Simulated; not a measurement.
# Ir2YbAl3, r2SCAN: a self-consistent calculation at fixed positions

Program: an electronic-structure code (development build), plane waves with its own PAW datasets. The cell is a known structure type with other elements put in, then strained and with its atoms displaced. It was generated, and needn't be a real material.

## Input

Lengths are in Å, energies in eV and positions fractional. Keys for the starting density, mixing and convergence are left out.

```yaml
crystal:
  lattice:
    - [2.630966, 4.653904, 0.055687]
    - [-2.564311, 4.615421, 0.042078]
    - [0.010559, 0.043792, 3.995028]
  atoms:
    - { symbol: Ir, position: [0.321255, 0.345214, 0.03521] }
    - { symbol: Ir, position: [0.685533, 0.618766, 0.028706] }
    - { symbol: Yb, position: [0.996733, 0.975458, 0.072949] }
    - { symbol: Al, position: [0.532134, 0.465411, 0.506253] }
    - { symbol: Al, position: [0.520843, 0.972778, 0.487247] }
    - { symbol: Al, position: [0.995485, 0.50276, 0.472963] }
kpoints:
  mp_grid: { grid: [4, 4, 5], shift: [0.5, 0.0, 0.5] }
magnetization:
  spin_polarized: false
scf:
  occupations: { method: fermi_dirac, width: 0.073 }
  lower_state_search: standard
hamiltonian:
  pseudopotentials: { kind: paw }
  xc: r2scan
basis:
  ecutwfc: 500
```

## Result

- Free energy: -39328.1318 eV per cell, -6554.6886 eV per atom (its zero depends on the PAW datasets)
- Energy extrapolated to zero smearing: -39328.0811 eV per cell
- Valence electrons: 67
- k-points at the start of the run: 40
- Spin: not polarised

Electrons near each atom are the smooth valence density's integral over a sphere (radii in Å: Ir 1.40, Yb 1.40, Al 1.40). The spheres may overlap, only waves up to 11 Å⁻¹ are summed, and the values aren't ionic charges.

| Atom | Electrons |
|---|---|
| Ir 1 | 16.34 |
| Ir 2 | 16.41 |
| Yb 3 | 22.15 |
| Al 4 | 2.79 |
| Al 5 | 2.64 |
| Al 6 | 3.01 |

Long-wave Fourier components of the smooth valence density, as its integral over the cell times exp(-iG·r), in electrons:

| h k l | d, Å | Re | Im |
|---|---|---|---|
| 1 1 0 | 4.633 | 6.80 | 2.41 |
| 1 0 0 | 4.560 | 7.29 | 1.22 |
| 0 1 0 | 4.504 | 0.71 | 1.03 |
| 0 0 1 | 3.994 | 38.0 | -13.8 |
| 1 1 1 | 3.058 | 8.46 | -3.54 |
| 1 0 1 | 3.027 | 7.06 | -5.36 |
| 0 1 1 | 2.997 | 2.95 | -3.64 |
| 1 1 -1 | 2.994 | 5.44 | 6.98 |
| 1 0 -1 | 2.982 | 7.37 | 5.95 |
| 0 1 -1 | 2.979 | 1.92 | 5.42 |
| 2 1 0 | 2.672 | 32.3 | 4.24 |
| 1 2 0 | 2.638 | 30.4 | 8.17 |
| 1 -1 0 | 2.597 | 30.7 | -4.20 |
| 2 2 0 | 2.317 | 3.55 | 2.95 |

This state isn't known to be the ground state.
